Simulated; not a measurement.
# Li4Zn2Sn2Se8, PBEsol: a self-consistent calculation at fixed positions

Program: an electronic-structure code (development build), plane waves with its own PAW datasets. The cell is strained, with displaced atoms. It was generated, and needn't be a real material.

## Input

Lengths are in Å, energies in eV and positions fractional. Keys for the starting density, mixing and convergence are left out.

```yaml
crystal:
  lattice:
    - [6.68555, -0.027855, 0.053404]
    - [-0.029295, 6.986561, -0.181826]
    - [0.059233, -0.215239, 8.302586]
  atoms:
    - { symbol: Li, position: [0.387355, 0.166532, 0.355784] }
    - { symbol: Li, position: [0.881726, 0.838752, 0.858689] }
    - { symbol: Li, position: [0.383031, 0.668934, 0.090498] }
    - { symbol: Li, position: [0.865865, 0.330128, 0.589612] }
    - { symbol: Zn, position: [0.367164, 0.674465, 0.606692] }
    - { symbol: Zn, position: [0.862713, 0.329206, 0.110067] }
    - { symbol: Sn, position: [0.881097, 0.819072, 0.360141] }
    - { symbol: Sn, position: [0.364791, 0.187424, 0.853608] }
    - { symbol: Se, position: [0.481632, 0.81925, 0.363579] }
    - { symbol: Se, position: [0.999727, 0.175561, 0.867647] }
    - { symbol: Se, position: [0.485738, 0.339791, 0.617605] }
    - { symbol: Se, position: [0.983675, 0.65179, 0.11533] }
    - { symbol: Se, position: [0.490671, 0.837259, 0.851719] }
    - { symbol: Se, position: [0.006621, 0.171831, 0.360443] }
    - { symbol: Se, position: [0.997568, 0.673664, 0.602693] }
    - { symbol: Se, position: [0.497867, 0.338132, 0.1116] }
kpoints:
  mp_grid: { grid: [3, 3, 2], shift: [0.5, 0.0, 0.0] }
magnetization:
  spin_polarized: false
scf:
  occupations: { method: gaussian, width: 0.0386 }
  lower_state_search: "off"
hamiltonian:
  pseudopotentials: { kind: paw }
  xc: pbesol
basis:
  ecutwfc: 420
```

## Result

- Free energy: -62678.8139 eV per cell, -3917.4259 eV per atom (its zero depends on the PAW datasets)
- Energy extrapolated to zero smearing: -62678.8139 eV per cell
- Valence electrons: 192
- k-points at the start of the run: 10
- Spin: not polarised

Electrons near each atom are the smooth valence density's integral over a sphere (radii in Å: Li 1.40, Zn 1.40, Sn 1.40, Se 1.40). The spheres may overlap, only waves up to 11 Å⁻¹ are summed, and the values aren't ionic charges.

| Atom | Electrons |
|---|---|
| Li 1 | 2.83 |
| Li 2 | 2.78 |
| Li 3 | 2.85 |
| Li 4 | 2.84 |
| Zn 5 | 11.35 |
| Zn 6 | 11.35 |
| Sn 7 | 12.37 |
| Sn 8 | 12.41 |
| Se 9 | 15.05 |
| Se 10 | 15.14 |
| Se 11 | 15.15 |
| Se 12 | 15.17 |
| Se 13 | 15.06 |
| Se 14 | 15.05 |
| Se 15 | 15.14 |
| Se 16 | 15.11 |

Long-wave Fourier components of the smooth valence density, as the integral over the cell of the density times exp(-iG·r), in electrons:

| h k l | d, Å | Re | Im |
|---|---|---|---|
| 0 0 1 | 8.293 | -1.30 | -0.17 |
| 0 1 0 | 6.979 | -3.69 | -0.23 |
| 1 0 0 | 6.685 | 0.47 | -3.34 |
| 0 1 -1 | 5.482 | -4.76 | -26.9 |
| 1 0 1 | 5.243 | 19.0 | -14.7 |
| 0 1 1 | 5.209 | 2.72 | -22.1 |
| 1 0 -1 | 5.167 | -18.1 | 22.4 |
| 1 -1 0 | 4.846 | 2.15 | -1.91 |
| 1 1 0 | 4.809 | -0.65 | -1.65 |
| 1 -1 1 | 4.272 | -7.52 | -5.85 |
| 1 1 -1 | 4.206 | -6.39 | -6.98 |
| 0 0 2 | 4.147 | -0.23 | 0.69 |
| 1 1 1 | 4.116 | -8.90 | -9.20 |
| 1 -1 -1 | 4.102 | -5.03 | -7.19 |

This state isn't known to be the ground state.
